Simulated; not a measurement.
# Rh2Ag2Sr, a composed functional: a self-consistent calculation at fixed positions

Program: an electronic-structure code (development build), plane waves with its own PAW datasets. The cell is a known structure type with other elements put in, then strained and with its atoms displaced. It was generated, and needn't be a real material.

## Input

Lengths are in Å, energies in eV and positions fractional. Keys for the starting density, mixing and convergence are left out.

```yaml
crystal:
  lattice:
    - [-0.048374, 4.502, -0.040308]
    - [4.307073, -0.048374, -0.031659]
    - [2.167945, 2.275953, -5.253489]
  atoms:
    - { symbol: Rh, position: [0.381754, 0.373117, 0.241255] }
    - { symbol: Rh, position: [0.611512, 0.62526, 0.771045] }
    - { symbol: Ag, position: [0.744721, 0.254842, 0.494347] }
    - { symbol: Ag, position: [0.25392, 0.74981, 0.495494] }
    - { symbol: Sr, position: [0.00711, 0.991584, 0.00087] }
kpoints:
  mp_grid: { grid: [5, 5, 4], shift: [0.5, 0.0, 0.0] }
magnetization:
  spin_polarized: false
scf:
  occupations: { method: gaussian, width: 0.2506 }
  lower_state_search: "off"
hamiltonian:
  pseudopotentials: { kind: paw }
  xc:
    exchange: { pbe: { weight: 1.0, kappa: 1.034, mu: 0.2049 } }
    correlation: pbe
basis:
  ecutwfc: 420
```

## Result

- Free energy: -31491.9767 eV per cell, -6298.3953 eV per atom (its zero depends on the PAW datasets)
- Energy extrapolated to zero smearing: -31491.8956 eV per cell
- Valence electrons: 82
- k-points at the start of the run: 51
- Spin: not polarised

Electrons near each atom are the smooth valence density's integral over a sphere (radii in Å: Rh 1.40, Ag 1.40, Sr 1.40). The spheres may overlap, only waves up to 11 Å⁻¹ are summed, and the values aren't ionic charges.

| Atom | Electrons |
|---|---|
| Rh 1 | 16.34 |
| Rh 2 | 16.27 |
| Ag 3 | 18.26 |
| Ag 4 | 18.27 |
| Sr 5 | 8.04 |

Long-wave Fourier components of the smooth valence density, as its integral over the cell times exp(-iG·r), in electrons:

| h k l | d, Å | Re | Im |
|---|---|---|---|
| 0 0 1 | 5.216 | -22.7 | -1.19 |
| 1 0 1 | 4.161 | -12.0 | 0.05 |
| 1 0 0 | 4.105 | -14.4 | -0.70 |
| 0 1 1 | 4.002 | -13.6 | 0.98 |
| 0 1 0 | 3.959 | -12.5 | 0.24 |
| 1 -1 0 | 3.146 | 0.96 | -0.61 |
| 1 1 1 | 3.077 | 0.86 | -0.81 |
| 1 0 2 | 2.777 | 15.6 | -0.98 |
| 1 0 -1 | 2.727 | 16.2 | 0.52 |
| 0 1 2 | 2.726 | 14.8 | -0.63 |
| 1 -1 1 | 2.697 | 27.6 | 0.76 |
| 1 -1 -1 | 2.692 | 30.3 | -0.49 |
| 0 1 -1 | 2.686 | 16.9 | 0.76 |
| 1 1 2 | 2.678 | 29.5 | 1.09 |

This state isn't known to be the ground state.
